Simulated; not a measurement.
# Ni2Mo2O6, PBE +U: a self-consistent calculation at fixed positions

Program: an electronic-structure code (development build), plane waves with its own PAW datasets. The cell is a known structure type with other elements put in, then strained and with its atoms displaced. It was generated, and needn't be a real material.

## Input

Lengths are in Å, energies in eV and positions fractional. Keys for the starting density, mixing and convergence are left out.

```yaml
crystal:
  lattice:
    - [2.276183, -1.626312, -3.964923]
    - [-0.149043, 3.108248, -4.151401]
    - [3.235685, 1.5476, 4.10618]
  atoms:
    - { symbol: Ni, position: [0.395468, 0.265753, 0.059223], spin: -2.0 }
    - { symbol: Ni, position: [0.618098, 0.700117, 0.957241], spin: -2.0 }
    - { symbol: Mo, position: [0.157316, 0.138017, 0.39374], spin: 2.0 }
    - { symbol: Mo, position: [0.792114, 0.818426, 0.520944], spin: 2.0 }
    - { symbol: O, position: [0.545831, 0.950606, 0.742242] }
    - { symbol: O, position: [0.266157, 0.579816, 0.78769] }
    - { symbol: O, position: [0.921091, 0.227304, 0.706464] }
    - { symbol: O, position: [0.431919, 0.052355, 0.195724] }
    - { symbol: O, position: [0.788227, 0.43966, 0.276983] }
    - { symbol: O, position: [0.088244, 0.752256, 0.237601] }
kpoints:
  mp_grid: { grid: [4, 4, 4], shift: [0.5, 0.5, 0.0] }
magnetization:
  spin_polarized: true
scf:
  occupations: { method: fermi_dirac }
hamiltonian:
  pseudopotentials: { kind: paw }
  xc: pbe
  hubbard:
    projectors: all-electron-ortho-atomic
    sites: [{ species: Ni, l: d, u_eff: 1.33 }]
basis:
  ecutwfc: 420
```

## Result

- Free energy: -24987.7464 eV per cell, -2498.7746 eV per atom (its zero depends on the PAW datasets)
- Energy extrapolated to zero smearing: -24987.6580 eV per cell
- Valence electrons: 100
- k-points at the start of the run: 32
- Spin: collinear
- Total spin moment of the cell: about -1.1 μB

Electrons near each atom are the smooth valence density's integral over a sphere (radii in Å: Ni 1.38, Mo 1.40, O 0.95). The spheres may overlap, only waves up to 11 Å⁻¹ are summed, and the values aren't ionic charges. The spin moments are the program's own, from other spheres that don't overlap.

| Atom | Electrons | Spin moment, μB |
|---|---|---|
| Ni 1 | 19.11 | -0.54 |
| Ni 2 | 18.42 | -0.97 |
| Mo 3 | 13.38 | 0.22 |
| Mo 4 | 13.49 | 0.20 |
| O 5 | 5.86 | -0.05 |
| O 6 | 5.62 | -0.05 |
| O 7 | 5.58 | -0.04 |
| O 8 | 6.18 | -0.04 |
| O 9 | 5.89 | -0.02 |
| O 10 | 5.65 | -0.01 |

Long-wave Fourier components of the smooth valence density, as its integral over the cell times exp(-iG·r), in electrons:

| h k l | d, Å | Re | Im |
|---|---|---|---|
| 0 0 1 | 4.657 | 12.0 | -6.48 |
| 0 1 0 | 4.414 | 5.78 | 1.35 |
| 1 0 0 | 4.168 | -15.3 | 1.14 |
| 1 1 -1 | 4.063 | -6.15 | -1.03 |
| 0 1 -1 | 3.885 | -1.52 | 1.80 |
| 1 0 -1 | 3.687 | -19.5 | -1.61 |
| 1 1 0 | 3.633 | -23.9 | -4.96 |
| 0 1 1 | 2.788 | -20.8 | -2.64 |
| 1 0 1 | 2.734 | -33.9 | -6.70 |
| 1 1 -2 | 2.696 | -33.9 | -2.69 |
| 1 -1 0 | 2.654 | 19.1 | -2.44 |
| 1 2 -1 | 2.580 | 18.4 | 7.90 |
| 2 1 -1 | 2.425 | 26.3 | 4.89 |
| 0 1 -2 | 2.402 | 9.17 | 7.60 |

This state isn't known to be the ground state.
